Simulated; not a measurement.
# Zr2Pd, r2SCANh: a self-consistent calculation at fixed positions

Program: an electronic-structure code (development build), plane waves with its own PAW datasets. The cell is a known structure type with other elements put in, at an estimated volume. It was generated, and needn't be a real material.

## Input

Lengths are in Å, energies in eV and positions fractional. Keys for the starting density, mixing and convergence are left out.

```yaml
crystal:
  lattice:
    - [0.0, 3.18474194, 0.0]
    - [3.18474194, 0.0, 0.0]
    - [1.59237097, 1.59237097, -5.5966592]
  atoms:
    - { symbol: Zr, position: [0.34, 0.34, 0.32] }
    - { symbol: Zr, position: [0.66, 0.66, 0.68] }
    - { symbol: Pd, position: [0.0, 0.0, 0.0], spin: 1.0 }
kpoints:
  mp_grid: { grid: [6, 6, 3], shift: [0, 0, 0] }
magnetization:
  spin_polarized: true
scf:
  occupations: { method: fermi_dirac, width: 0.0287 }
hamiltonian:
  pseudopotentials: { kind: paw }
  xc: r2scanh
basis:
  ecutwfc: 500
```

## Result

- Free energy: -15376.0767 eV per cell, -5125.3589 eV per atom (its zero depends on the PAW datasets)
- Energy extrapolated to zero smearing: -15376.0764 eV per cell
- Valence electrons: 42
- k-points at the start of the run: 34
- Spin: collinear
- Total spin moment of the cell: about 0.2 μB

Electrons near each atom are the smooth valence density's integral over a sphere (radii in Å: Zr 1.40, Pd 1.40). The spheres may overlap, only waves up to 11 Å⁻¹ are summed, and the values aren't ionic charges. The spin moments are the program's own, from other spheres that don't overlap.

| Atom | Electrons | Spin moment, μB |
|---|---|---|
| Zr 1 | 10.12 | 0.04 |
| Zr 2 | 10.12 | 0.04 |
| Pd 3 | 17.50 | 0.08 |

Long-wave Fourier components of the smooth valence density, as its integral over the cell times exp(-iG·r), in electrons:

| h k l | d, Å | Re | Im |
|---|---|---|---|
| 0 0 1 | 5.597 | 7.57 | 0.00 |
| 0 1 0 | 3.063 | 5.46 | 0.00 |
| 0 1 1 | 3.063 | 5.46 | 0.00 |
| 1 0 0 | 3.063 | 5.46 | 0.00 |
| 1 0 1 | 3.063 | 5.46 | 0.00 |
| 0 0 2 | 2.798 | 4.25 | 0.00 |
| 0 1 2 | 2.422 | 18.2 | 0.00 |
| 0 1 -1 | 2.422 | 18.2 | 0.00 |
| 1 0 2 | 2.422 | 18.2 | 0.00 |
| 1 0 -1 | 2.422 | 18.2 | 0.00 |
| 1 1 1 | 2.252 | 16.5 | 0.00 |
| 1 -1 0 | 2.252 | 16.5 | 0.00 |
| 1 1 0 | 2.089 | 5.01 | 0.00 |
| 1 1 2 | 2.089 | 5.01 | 0.00 |

This state isn't known to be the ground state.
